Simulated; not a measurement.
# ScSe, PBE: a self-consistent calculation at fixed positions

Program: an electronic-structure code (development build), plane waves with its own PAW datasets. The cell is a known structure type with other elements put in, at an estimated volume. It was generated, and needn't be a real material.

## Input

Lengths are in Å, energies in eV and positions fractional. Keys for the starting density, mixing and convergence are left out.

```yaml
crystal:
  lattice:
    - [0.0, 2.715204, 2.715204]
    - [2.715204, 0.0, 2.715204]
    - [2.715204, 2.715204, 0.0]
  atoms:
    - { symbol: Sc, position: [0.5, 0.5, 0.5] }
    - { symbol: Se, position: [0.0, 0.0, 0.0] }
kpoints:
  mp_grid: { grid: [6, 6, 6], shift: [0.0, 0.0, 0.0] }
magnetization:
  spin_polarized: false
scf:
  occupations: { method: methfessel_paxton, width: 0.1265 }
  lower_state_search: "off"
hamiltonian:
  pseudopotentials: { kind: paw }
  xc: pbe
basis:
  ecutwfc: 420
```

## Result

- Free energy: -7608.0792 eV per cell, -3804.0396 eV per atom (its zero depends on the PAW datasets)
- Energy extrapolated to zero smearing: -7608.0792 eV per cell
- Valence electrons: 27
- k-points at the start of the run: 16
- Spin: not polarised

Electrons near each atom are the smooth valence density's integral over a sphere (radii in Å: Sc 1.40, Se 1.40). The spheres may overlap, only waves up to 11 Å⁻¹ are summed, and the values aren't ionic charges.

| Atom | Electrons |
|---|---|
| Sc 1 | 9.67 |
| Se 2 | 15.27 |

Long-wave Fourier components of the smooth valence density, as its integral over the cell times exp(-iG·r), in electrons:

| h k l | d, Å | Re | Im |
|---|---|---|---|
| 0 0 1 | 3.135 | 4.67 | 0.00 |
| 0 1 0 | 3.135 | 4.67 | 0.00 |
| 1 0 0 | 3.135 | 4.67 | 0.00 |
| 1 1 1 | 3.135 | 4.67 | 0.00 |
| 0 1 1 | 2.715 | 16.0 | 0.00 |
| 1 0 1 | 2.715 | 16.0 | 0.00 |
| 1 1 0 | 2.715 | 16.0 | 0.00 |
| 1 2 1 | 1.920 | 11.3 | 0.00 |
| 2 1 1 | 1.920 | 11.3 | 0.00 |
| 0 1 -1 | 1.920 | 11.3 | 0.00 |
| 1 0 -1 | 1.920 | 11.3 | 0.00 |
| 1 1 2 | 1.920 | 11.3 | 0.00 |
| 1 -1 0 | 1.920 | 11.3 | 0.00 |
| 0 1 2 | 1.637 | 3.27 | 0.00 |

This state isn't known to be the ground state.
